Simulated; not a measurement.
# Ir4Yb2, PBE: a self-consistent calculation at fixed positions

Program: an electronic-structure code (development build), plane waves with its own PAW datasets. The cell is a known structure type with other elements put in, at an estimated volume. It was generated, and needn't be a real material.

## Input

Lengths are in Å, energies in eV and positions fractional. Keys for the starting density, mixing and convergence are left out.

```yaml
crystal:
  lattice:
    - [3.592937, 0.0, 0.0]
    - [0.0, 3.592937, 0.0]
    - [0.0, 0.0, 7.341135]
  atoms:
    - { symbol: Ir, position: [0.0, 0.0, 0.0] }
    - { symbol: Ir, position: [0.5, 0.5, 0.0] }
    - { symbol: Ir, position: [0.5, 0.0, 0.63] }
    - { symbol: Ir, position: [0.0, 0.5, 0.37] }
    - { symbol: Yb, position: [0.5, 0.0, 0.27] }
    - { symbol: Yb, position: [0.0, 0.5, 0.73] }
kpoints:
  mp_grid: { grid: [5, 5, 3], shift: [0.0, 0.0, 0.0] }
magnetization:
  spin_polarized: false
scf:
  occupations: { method: tetrahedron }
  lower_state_search: "off"
hamiltonian:
  pseudopotentials: { kind: paw }
  xc: pbe
basis:
  ecutwfc: 420
```

## Result

- Free energy: -75326.6082 eV per cell, -12554.4347 eV per atom (its zero depends on the PAW datasets)
- Valence electrons: 116
- k-points at the start of the run: 12
- Spin: not polarised

Electrons near each atom are the smooth valence density's integral over a sphere (radii in Å: Ir 1.40, Yb 1.40). The spheres may overlap, only waves up to 11 Å⁻¹ are summed, and the values aren't ionic charges.

| Atom | Electrons |
|---|---|
| Ir 1 | 16.41 |
| Ir 2 | 16.41 |
| Ir 3 | 16.06 |
| Ir 4 | 16.06 |
| Yb 5 | 22.86 |
| Yb 6 | 22.86 |

Long-wave Fourier components of the smooth valence density, as its integral over the cell times exp(-iG·r), in electrons:

| h k l | d, Å | Re | Im |
|---|---|---|---|
| 0 0 1 | 7.341 | 4.13 | 0.00 |
| 0 0 2 | 3.671 | -13.5 | 0.00 |
| 0 1 1 | 3.227 | 0.00 | -18.5 |
| 0 1 -1 | 3.227 | 0.00 | 18.5 |
| 1 0 1 | 3.227 | 0.00 | 18.5 |
| 1 0 -1 | 3.227 | 0.00 | -18.5 |
| 0 1 2 | 2.568 | 0.00 | -9.45 |
| 0 1 -2 | 2.568 | 0.00 | 9.45 |
| 1 0 2 | 2.568 | 0.00 | 9.45 |
| 1 0 -2 | 2.568 | 0.00 | -9.45 |
| 1 1 0 | 2.541 | -29.3 | 0.00 |
| 1 -1 0 | 2.541 | -29.3 | 0.00 |
| 0 0 3 | 2.447 | 38.2 | 0.00 |
| 1 1 1 | 2.401 | 29.3 | 0.00 |

This state isn't known to be the ground state.
